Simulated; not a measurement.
# S2Ag2Cu2, r2SCAN: a self-consistent calculation at fixed positions

Program: an electronic-structure code (development build), plane waves with its own PAW datasets. The cell matches entry 8103391 of the Crystallography Open Database, at 1.002 times its volume per atom.

## Input

Lengths are in Å, energies in eV and positions fractional. Keys for the starting density, mixing and convergence are left out.

```yaml
crystal:
  lattice:
    - [2.0313977, 3.33229277, 0.0]
    - [2.0313977, -3.33229277, 0.0]
    - [0.0, 0.0, -7.99550128]
  atoms:
    - { symbol: S, position: [0.8, 0.2, 0.75] }
    - { symbol: S, position: [0.2, 0.8, 0.25] }
    - { symbol: Ag, position: [0.0, 0.0, 0.0] }
    - { symbol: Ag, position: [0.0, 0.0, 0.5] }
    - { symbol: Cu, position: [0.46, 0.54, 0.75] }
    - { symbol: Cu, position: [0.54, 0.46, 0.25] }
kpoints:
  mp_grid: { grid: [5, 5, 3], shift: [0.0, 0.0, 0.5] }
magnetization:
  spin_polarized: true
scf:
  occupations: { method: fermi_dirac }
hamiltonian:
  pseudopotentials: { kind: paw }
  xc: r2scan
basis:
  ecutwfc: 500
```

## Result

- Free energy: -30282.9927 eV per cell, -5047.1655 eV per atom (its zero depends on the PAW datasets)
- Energy extrapolated to zero smearing: -30282.9917 eV per cell
- Valence electrons: 88
- k-points at the start of the run: 18
- Spin: collinear, with every site's spin moment under 0.01 μB

Electrons near each atom are the smooth valence density's integral over a sphere (radii in Å: S 1.32, Ag 1.40, Cu 1.40). The spheres may overlap, only waves up to 11 Å⁻¹ are summed, and the values aren't ionic charges.

| Atom | Electrons |
|---|---|
| S 1 | 5.57 |
| S 2 | 5.57 |
| Ag 3 | 18.10 |
| Ag 4 | 18.10 |
| Cu 5 | 18.73 |
| Cu 6 | 18.73 |

Long-wave Fourier components of the smooth valence density, as its integral over the cell times exp(-iG·r), in electrons:

| h k l | d, Å | Re | Im |
|---|---|---|---|
| 0 0 2 | 3.998 | -10.2 | 0.00 |
| 1 0 0 | 3.469 | -0.21 | 0.00 |
| 0 1 0 | 3.469 | -0.21 | 0.00 |
| 1 -1 0 | 3.332 | 48.8 | 0.00 |
| 1 0 1 | 3.182 | 1.98 | 0.00 |
| 1 0 -1 | 3.182 | -1.98 | 0.00 |
| 0 1 1 | 3.182 | -1.98 | 0.00 |
| 0 1 -1 | 3.182 | 1.98 | 0.00 |
| 1 -1 1 | 3.076 | -17.4 | 0.00 |
| 1 -1 -1 | 3.076 | 17.4 | 0.00 |
| 1 0 2 | 2.620 | 47.9 | 0.00 |
| 1 0 -2 | 2.620 | 47.9 | 0.00 |
| 0 1 2 | 2.620 | 47.9 | 0.00 |
| 0 1 -2 | 2.620 | 47.9 | 0.00 |

This state isn't known to be the ground state.
